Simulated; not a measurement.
# Na3Be3H9, BLYP: a self-consistent calculation at fixed positions

Program: an electronic-structure code (development build), plane waves with its own PAW datasets. The cell is a slab in vacuum. It was generated, and needn't be a real material.

## Input

Lengths are in Å, energies in eV and positions fractional. Keys for the starting density, mixing and convergence are left out.

```yaml
crystal:
  lattice:
    - [3.196714, 0.0, 0.0]
    - [-0.00892, -3.185807, 0.0]
    - [0.0, 0.0, 25.03533788]
  atoms:
    - { symbol: Na, position: [0.520346, 0.493383, 0.34299011] }
    - { symbol: Na, position: [0.528633, 0.477004, 0.46949199] }
    - { symbol: Na, position: [0.573847, 0.535835, 0.59397308] }
    - { symbol: Be, position: [0.005652, 0.015639, 0.40885963] }
    - { symbol: Be, position: [0.046751, 0.028146, 0.53553846] }
    - { symbol: Be, position: [0.058979, 0.042016, 0.66047992] }
    - { symbol: H, position: [0.503721, 0.988215, 0.40200804] }
    - { symbol: H, position: [0.533865, 0.996259, 0.53149061] }
    - { symbol: H, position: [0.525402, 0.006179, 0.6600125] }
    - { symbol: H, position: [0.006542, 0.990008, 0.33952008] }
    - { symbol: H, position: [0.02865, 0.011442, 0.47178995] }
    - { symbol: H, position: [0.045723, 0.985937, 0.5994044] }
    - { symbol: H, position: [0.018577, 0.490158, 0.4017849] }
    - { symbol: H, position: [0.046407, 0.513671, 0.53441336] }
    - { symbol: H, position: [0.03111, 0.492739, 0.65826339] }
kpoints:
  mp_grid: { grid: [6, 6, 1], shift: [0.5, 0.0, 0.0] }
magnetization:
  spin_polarized: false
scf:
  occupations: { method: gaussian, width: 0.0135 }
  lower_state_search: "off"
hamiltonian:
  pseudopotentials: { kind: paw }
  xc: blyp
efield:
  axis: 3
  dipole_correction: true
  amplitude: -0.043
basis:
  ecutwfc: 420
```

## Result

- Free energy: -4890.3014 eV per cell, -326.0201 eV per atom (its zero depends on the PAW datasets)
- Energy extrapolated to zero smearing: -4890.3014 eV per cell
- Valence electrons: 42
- k-points at the start of the run: 18
- Spin: not polarised

Electrons near each atom are the smooth valence density's integral over a sphere (radii in Å: Na 1.40, Be 1.31, H 0.66). The spheres may overlap, only waves up to 11 Å⁻¹ are summed, and the values aren't ionic charges.

| Atom | Electrons |
|---|---|
| Na 1 | 8.43 |
| Na 2 | 8.54 |
| Na 3 | 8.58 |
| Be 4 | 2.34 |
| Be 5 | 2.40 |
| Be 6 | 2.16 |
| H 7 | 0.75 |
| H 8 | 0.76 |
| H 9 | 0.74 |
| H 10 | 0.68 |
| H 11 | 0.76 |
| H 12 | 0.76 |
| H 13 | 0.76 |
| H 14 | 0.77 |
| H 15 | 0.75 |

Long-wave Fourier components of the smooth valence density, as its integral over the cell times exp(-iG·r), in electrons:

| h k l | d, Å | Re | Im |
|---|---|---|---|
| 0 0 1 | 25.035 | -32.7 | -2.65 |
| 0 0 2 | 12.518 | 12.1 | 2.05 |
| 0 0 3 | 8.345 | 4.90 | 1.56 |
| 0 0 4 | 6.259 | -8.78 | -4.32 |
| 0 0 5 | 5.007 | 2.19 | 2.22 |
| 0 0 6 | 4.173 | 4.82 | 4.96 |
| 0 0 7 | 3.576 | -5.07 | -12.9 |
| 1 0 0 | 3.197 | -15.4 | 4.15 |
| 0 1 0 | 3.186 | -16.0 | -0.07 |
| 1 0 1 | 3.171 | 11.7 | -0.15 |
| 1 0 -1 | 3.171 | 12.6 | -6.66 |
| 0 1 1 | 3.160 | 11.5 | 3.10 |
| 0 1 -1 | 3.160 | 13.7 | -2.93 |
| 0 0 8 | 3.129 | -0.12 | 16.1 |

This state isn't known to be the ground state.
